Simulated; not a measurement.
# Sc2Si2O7, a composed functional: a self-consistent calculation at fixed positions

Program: an electronic-structure code (development build), plane waves with its own PAW datasets. The cell is a slab in vacuum. It was generated, and needn't be a real material.

## Input

Lengths are in Å, energies in eV and positions fractional. Keys for the starting density, mixing and convergence are left out.

```yaml
crystal:
  lattice:
    - [5.178091, 0.0, 0.0]
    - [-1.221691, -5.144901, 0.0]
    - [0.0, 0.0, 12.938766]
  atoms:
    - { symbol: Sc, position: [0.719875, 0.316672, 0.047389] }
    - { symbol: Sc, position: [0.330351, 0.726906, 0.03679] }
    - { symbol: Si, position: [0.307526, 0.301682, 0.245447] }
    - { symbol: Si, position: [0.866437, 0.861726, 0.200329] }
    - { symbol: O, position: [0.07801, 0.080837, 0.216283] }
    - { symbol: O, position: [0.434498, 0.445072, 0.134996] }
    - { symbol: O, position: [0.711519, 0.731832, 0.308462] }
    - { symbol: O, position: [0.212679, 0.530427, 0.321314] }
    - { symbol: O, position: [0.63466, 0.943249, 0.122099] }
    - { symbol: O, position: [0.956801, 0.647517, 0.127239] }
    - { symbol: O, position: [0.512491, 0.211958, 0.314326] }
kpoints:
  mp_grid: { grid: [4, 4, 1], shift: [0.0, 0.5, 0.0] }
magnetization:
  spin_polarized: false
scf:
  occupations: { method: fermi_dirac }
  lower_state_search: "off"
hamiltonian:
  pseudopotentials: { kind: paw }
  xc: { exchange: r2scan, correlation: pbesol }
basis:
  ecutwfc: 500
```

## Result

- Free energy: -9559.9573 eV per cell, -869.0870 eV per atom (its zero depends on the PAW datasets)
- Energy extrapolated to zero smearing: -9559.8116 eV per cell
- Valence electrons: 72
- k-points at the start of the run: 8
- Spin: not polarised

Electrons near each atom are the smooth valence density's integral over a sphere (radii in Å: Sc 1.40, Si 1.40, O 0.95). The spheres may overlap, only waves up to 11 Å⁻¹ are summed, and the values aren't ionic charges.

| Atom | Electrons |
|---|---|
| Sc 1 | 9.47 |
| Sc 2 | 9.50 |
| Si 3 | 7.66 |
| Si 4 | 7.88 |
| O 5 | 6.28 |
| O 6 | 5.86 |
| O 7 | 5.55 |
| O 8 | 5.49 |
| O 9 | 5.85 |
| O 10 | 5.87 |
| O 11 | 5.69 |

Long-wave Fourier components of the smooth valence density, as the integral over the cell of the density times exp(-iG·r), in electrons:

| h k l | d, Å | Re | Im |
|---|---|---|---|
| 0 0 1 | 12.939 | 27.5 | -47.7 |
| 0 0 2 | 6.469 | -6.75 | -18.0 |
| 0 1 0 | 5.145 | -7.33 | 3.05 |
| 1 0 0 | 5.038 | -9.31 | 1.67 |
| 0 1 1 | 4.781 | -2.18 | 6.22 |
| 0 1 -1 | 4.781 | -3.93 | 0.55 |
| 1 0 1 | 4.695 | -3.61 | 6.89 |
| 1 0 -1 | 4.695 | -4.88 | -0.50 |
| 0 0 3 | 4.313 | 9.03 | -9.31 |
| 1 -1 0 | 4.105 | -0.65 | 0.91 |
| 0 1 2 | 4.027 | -1.53 | 2.44 |
| 0 1 -2 | 4.027 | -7.39 | 3.56 |
| 1 0 2 | 3.975 | -0.60 | 1.83 |
| 1 0 -2 | 3.975 | -9.26 | 2.97 |

This state isn't known to be the ground state.
